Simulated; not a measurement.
# B2Sn5Rh6, a composed functional: a self-consistent calculation at fixed positions

Program: an electronic-structure code (development build), plane waves with its own PAW datasets. The cell is a slab in vacuum. It was generated, and needn't be a real material.

## Input

Lengths are in Å, energies in eV and positions fractional. Keys for the starting density, mixing and convergence are left out.

```yaml
crystal:
  lattice:
    - [5.631892, 0.0, 0.0]
    - [-0.056029, -6.813343, 0.0]
    - [0.0, 0.0, 21.47069244]
  atoms:
    - { symbol: B, position: [0.44203, 0.406469, 0.60211376] }
    - { symbol: Sn, position: [0.950202, 0.001974, 0.60162678] }
    - { symbol: Sn, position: [0.969486, 0.616998, 0.48887957] }
    - { symbol: Sn, position: [0.97256, 0.1292, 0.43630278] }
    - { symbol: B, position: [0.950496, 0.400385, 0.60411151] }
    - { symbol: Sn, position: [0.498474, 0.429225, 0.41638454] }
    - { symbol: Sn, position: [0.473381, 0.914111, 0.51182693] }
    - { symbol: Rh, position: [0.244897, 0.802739, 0.39588849] }
    - { symbol: Rh, position: [0.699824, 0.289432, 0.53061855] }
    - { symbol: Rh, position: [0.206691, 0.662297, 0.60361002] }
    - { symbol: Rh, position: [0.735832, 0.807046, 0.39771782] }
    - { symbol: Rh, position: [0.223, 0.285908, 0.53119132] }
    - { symbol: Rh, position: [0.698954, 0.667636, 0.60156748] }
kpoints:
  mp_grid: { grid: [3, 3, 1], shift: [0.0, 0.0, 0.0] }
magnetization:
  spin_polarized: false
scf:
  occupations: { method: fermi_dirac, width: 0.056 }
  lower_state_search: "off"
hamiltonian:
  pseudopotentials: { kind: paw }
  xc: { exchange: pbe, correlation: pbe }
efield:
  axis: 3
  dipole_correction: true
  amplitude: 0.183
basis:
  ecutwfc: 420
```

## Result

- Free energy: -68846.5059 eV per cell, -5295.8851 eV per atom (its zero depends on the PAW datasets)
- Energy extrapolated to zero smearing: -68846.4497 eV per cell
- Valence electrons: 178
- k-points at the start of the run: 5
- Spin: not polarised

Electrons near each atom are the smooth valence density's integral over a sphere (radii in Å: B 1.15, Sn 1.40, Rh 1.40). The spheres may overlap, only waves up to 11 Å⁻¹ are summed, and the values aren't ionic charges.

| Atom | Electrons |
|---|---|
| B 1 | 2.58 |
| Sn 2 | 12.18 |
| Sn 3 | 12.22 |
| Sn 4 | 12.22 |
| B 5 | 2.48 |
| Sn 6 | 12.07 |
| Sn 7 | 12.12 |
| Rh 8 | 16.00 |
| Rh 9 | 16.35 |
| Rh 10 | 16.20 |
| Rh 11 | 16.08 |
| Rh 12 | 16.36 |
| Rh 13 | 16.19 |

Long-wave Fourier components of the smooth valence density, as its integral over the cell times exp(-iG·r), in electrons:

| h k l | d, Å | Re | Im |
|---|---|---|---|
| 0 0 1 | 21.471 | -155 | 5.88 |
| 0 0 2 | 10.735 | 95.6 | -9.40 |
| 0 0 3 | 7.157 | -26.3 | 9.80 |
| 0 1 0 | 6.813 | -5.64 | 23.0 |
| 0 1 1 | 6.494 | 8.26 | -22.8 |
| 0 1 -1 | 6.494 | 2.00 | -5.58 |
| 0 1 2 | 5.753 | -9.60 | 5.90 |
| 0 1 -2 | 5.753 | 1.93 | -20.8 |
| 1 0 0 | 5.632 | 7.22 | 4.85 |
| 1 0 1 | 5.447 | -6.69 | 1.74 |
| 1 0 -1 | 5.447 | -5.14 | -10.2 |
| 0 0 4 | 5.368 | -26.2 | -8.38 |
| 1 0 2 | 4.987 | 3.53 | -5.57 |
| 1 0 -2 | 4.987 | 1.77 | 10.8 |

This state isn't known to be the ground state.
